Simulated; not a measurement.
# O10La3Re2, PBE: a self-consistent calculation at fixed positions

Program: an electronic-structure code (development build), plane waves with its own PAW datasets. The cell is strained, with displaced atoms. It was generated, and needn't be a real material.

## Input

Lengths are in Å, energies in eV and positions fractional. Keys for the starting density, mixing and convergence are left out.

```yaml
crystal:
  lattice:
    - [3.882961, 4.01108, 0.027958]
    - [4.092415, -4.221466, -0.158639]
    - [3.191401, -0.2338, -6.434086]
  atoms:
    - { symbol: O, position: [0.677069, 0.678486, 0.528661] }
    - { symbol: O, position: [0.327999, 0.32749, 0.477791] }
    - { symbol: O, position: [0.890497, 0.90506, 0.701382] }
    - { symbol: O, position: [0.110966, 0.096979, 0.266199] }
    - { symbol: La, position: [0.239403, 0.732388, 0.520325] }
    - { symbol: La, position: [0.734718, 0.253682, 0.509535] }
    - { symbol: O, position: [0.409246, 0.874455, 0.784569] }
    - { symbol: O, position: [0.123794, 0.591564, 0.218806] }
    - { symbol: O, position: [0.593436, 0.135687, 0.213812] }
    - { symbol: O, position: [0.875929, 0.401232, 0.790334] }
    - { symbol: La, position: [0.015602, 0.013136, 0.976184] }
    - { symbol: Re, position: [0.632341, 0.646126, 0.818421] }
    - { symbol: Re, position: [0.356691, 0.388821, 0.16945] }
    - { symbol: O, position: [0.633501, 0.627142, 0.11285] }
    - { symbol: O, position: [0.332592, 0.359708, 0.914922] }
kpoints:
  mp_grid: { grid: [4, 4, 3], shift: [0.0, 0.5, 0.5] }
magnetization:
  spin_polarized: false
scf:
  occupations: { method: fermi_dirac }
  lower_state_search: "off"
hamiltonian:
  pseudopotentials: { kind: paw }
  xc: pbe
basis:
  ecutwfc: 420
```

## Result

- Free energy: -46173.6014 eV per cell, -3078.2401 eV per atom (its zero depends on the PAW datasets)
- Energy extrapolated to zero smearing: -46173.5329 eV per cell
- Valence electrons: 123
- k-points at the start of the run: 24
- Spin: not polarised

Electrons near each atom are the smooth valence density's integral over a sphere (radii in Å: O 0.95, La 1.40, Re 1.40). The spheres may overlap, only waves up to 11 Å⁻¹ are summed, and the values aren't ionic charges.

| Atom | Electrons |
|---|---|
| O 1 | 5.69 |
| O 2 | 5.68 |
| O 3 | 5.84 |
| O 4 | 5.73 |
| La 5 | 8.13 |
| La 6 | 8.16 |
| O 7 | 5.75 |
| O 8 | 5.73 |
| O 9 | 5.61 |
| O 10 | 5.66 |
| La 11 | 8.09 |
| Re 12 | 14.66 |
| Re 13 | 14.73 |
| O 14 | 5.73 |
| O 15 | 5.73 |

Long-wave Fourier components of the smooth valence density, as the integral over the cell of the density times exp(-iG·r), in electrons:

| h k l | d, Å | Re | Im |
|---|---|---|---|
| 0 0 1 | 6.376 | 3.63 | 2.29 |
| 0 1 0 | 5.435 | -14.8 | 0.29 |
| 1 0 0 | 5.299 | -12.5 | -1.79 |
| 0 1 1 | 5.237 | -22.6 | 1.23 |
| 1 0 1 | 4.899 | -21.4 | -1.98 |
| 1 -1 0 | 4.109 | 25.3 | 3.15 |
| 1 1 1 | 3.960 | 19.7 | -3.42 |
| 1 0 -1 | 3.564 | 14.5 | -3.25 |
| 1 1 0 | 3.542 | 4.66 | 0.31 |
| 1 -1 -1 | 3.527 | 16.3 | 2.42 |
| 0 1 -1 | 3.526 | 13.4 | -4.08 |
| 1 -1 1 | 3.385 | 13.2 | 1.42 |
| 0 1 2 | 3.366 | 0.16 | -0.54 |
| 1 0 2 | 3.212 | -0.21 | -0.14 |

This state isn't known to be the ground state.
